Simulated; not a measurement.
# In2Br6, r2SCAN: a self-consistent calculation at fixed positions

Program: an electronic-structure code (development build), plane waves with its own PAW datasets. The cell is a known structure type with other elements put in, then strained and with its atoms displaced. It was generated, and needn't be a real material.

## Input

Lengths are in Å, energies in eV and positions fractional. Keys for the starting density, mixing and convergence are left out.

```yaml
crystal:
  lattice:
    - [3.403233, 5.921309, -0.017356]
    - [-3.446804, 5.946465, -0.021598]
    - [0.018475, -3.976871, 6.392449]
  atoms:
    - { symbol: In, position: [0.191172, 0.179574, 0.544084] }
    - { symbol: In, position: [0.806621, 0.83155, 0.456865] }
    - { symbol: Br, position: [0.419221, 0.08101, 0.249173] }
    - { symbol: Br, position: [0.73752, 0.423096, 0.238037] }
    - { symbol: Br, position: [0.077633, 0.731769, 0.236901] }
    - { symbol: Br, position: [0.569874, 0.916663, 0.755496] }
    - { symbol: Br, position: [0.273351, 0.57724, 0.752961] }
    - { symbol: Br, position: [0.914742, 0.270214, 0.757936] }
kpoints:
  mp_grid: { grid: [3, 3, 3], shift: [0.0, 0.5, 0.0] }
magnetization:
  spin_polarized: false
scf:
  occupations: { method: fermi_dirac }
  lower_state_search: "off"
hamiltonian:
  pseudopotentials: { kind: paw }
  xc: r2scan
basis:
  ecutwfc: 500
```

## Result

- Free energy: -27988.0180 eV per cell, -3498.5022 eV per atom (its zero depends on the PAW datasets)
- Energy extrapolated to zero smearing: -27988.0180 eV per cell
- Valence electrons: 68
- k-points at the start of the run: 14
- Spin: not polarised

Electrons near each atom are the smooth valence density's integral over a sphere (radii in Å: In 1.40, Br 1.40). The spheres may overlap, only waves up to 11 Å⁻¹ are summed, and the values aren't ionic charges.

| Atom | Electrons |
|---|---|
| In 1 | 11.18 |
| In 2 | 11.19 |
| Br 3 | 6.06 |
| Br 4 | 6.03 |
| Br 5 | 6.03 |
| Br 6 | 6.05 |
| Br 7 | 6.03 |
| Br 8 | 6.02 |

Long-wave Fourier components of the smooth valence density, as the integral over the cell of the density times exp(-iG·r), in electrons:

| h k l | d, Å | Re | Im |
|---|---|---|---|
| 0 0 1 | 6.379 | -19.8 | 0.08 |
| 1 1 -1 | 5.678 | 8.13 | -0.86 |
| 0 1 0 | 5.676 | 8.17 | -0.24 |
| 1 0 0 | 5.647 | 6.09 | -0.02 |
| 0 1 -1 | 5.064 | -14.5 | 0.64 |
| 1 0 -1 | 5.036 | -12.2 | 0.80 |
| 1 1 0 | 5.028 | -14.0 | -0.16 |
| 1 1 -2 | 3.736 | -2.87 | 1.03 |
| 0 1 1 | 3.721 | -3.30 | 0.15 |
| 1 0 1 | 3.716 | -0.65 | -0.26 |
| 1 2 -1 | 3.437 | 6.67 | -0.97 |
| 1 -1 0 | 3.425 | 5.76 | 0.54 |
| 2 1 -1 | 3.415 | 5.30 | -0.26 |
| 0 1 -2 | 3.226 | 13.9 | -0.95 |

This state isn't known to be the ground state.
